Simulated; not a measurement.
# GeCu2Se4Cd, r2SCAN: a self-consistent calculation at fixed positions

Program: an electronic-structure code (development build), plane waves with its own PAW datasets. The cell is a slab in vacuum. It was generated, and needn't be a real material.

## Input

Lengths are in Å, energies in eV and positions fractional. Keys for the starting density, mixing and convergence are left out.

```yaml
crystal:
  lattice:
    - [7.038044, 0.0, 0.0]
    - [2.021487, -6.54483, 0.0]
    - [0.0, 0.0, 19.25064665]
  atoms:
    - { symbol: Ge, position: [0.130552, 0.88234, 0.55298217] }
    - { symbol: Cu, position: [0.623547, 0.880189, 0.44535789], spin: 1.0 }
    - { symbol: Cu, position: [0.119661, 0.390656, 0.44471765], spin: 1.0 }
    - { symbol: Se, position: [0.978343, 0.745025, 0.46005882] }
    - { symbol: Se, position: [0.490375, 0.805555, 0.55845639] }
    - { symbol: Se, position: [0.476614, 0.252773, 0.44154361] }
    - { symbol: Se, position: [0.041472, 0.248909, 0.5575844] }
    - { symbol: Cd, position: [0.629498, 0.388475, 0.55636941] }
kpoints:
  mp_grid: { grid: [3, 3, 1], shift: [0.0, 0.5, 0.0] }
magnetization:
  spin_polarized: true
scf:
  occupations: { method: fermi_dirac }
hamiltonian:
  pseudopotentials: { kind: paw }
  xc: r2scan
efield:
  axis: 3
  dipole_correction: true
basis:
  ecutwfc: 500
```

## Result

- Free energy: -47745.4502 eV per cell, -5968.1813 eV per atom (its zero depends on the PAW datasets)
- Energy extrapolated to zero smearing: -47745.4082 eV per cell
- Valence electrons: 136
- k-points at the start of the run: 5
- Spin: collinear, with every site's spin moment under 0.01 μB

Electrons near each atom are the smooth valence density's integral over a sphere (radii in Å: Ge 1.40, Cu 1.40, Se 1.40, Cd 1.40). The spheres may overlap, only waves up to 11 Å⁻¹ are summed, and the values aren't ionic charges.

| Atom | Electrons |
|---|---|
| Ge 1 | 12.81 |
| Cu 2 | 18.31 |
| Cu 3 | 18.36 |
| Se 4 | 15.06 |
| Se 5 | 14.98 |
| Se 6 | 14.96 |
| Se 7 | 14.97 |
| Cd 8 | 18.54 |

Long-wave Fourier components of the smooth valence density, as its integral over the cell times exp(-iG·r), in electrons:

| h k l | d, Å | Re | Im |
|---|---|---|---|
| 0 0 1 | 19.251 | -127 | 0.25 |
| 0 0 2 | 9.625 | 101 | 0.10 |
| 1 0 0 | 6.725 | -4.01 | -0.68 |
| 0 1 0 | 6.545 | -0.80 | -3.22 |
| 0 0 3 | 6.417 | -64.3 | -1.34 |
| 1 0 1 | 6.348 | 3.07 | 0.38 |
| 1 0 -1 | 6.348 | 3.24 | 0.76 |
| 0 1 1 | 6.197 | 0.77 | 3.05 |
| 0 1 -1 | 6.197 | 0.68 | 1.81 |
| 1 1 0 | 5.586 | -16.9 | -0.59 |
| 1 0 2 | 5.513 | -0.71 | 0.30 |
| 1 0 -2 | 5.513 | -0.90 | -0.86 |
| 0 1 2 | 5.412 | -0.87 | -1.42 |
| 0 1 -2 | 5.412 | -0.11 | 0.86 |

This state isn't known to be the ground state.
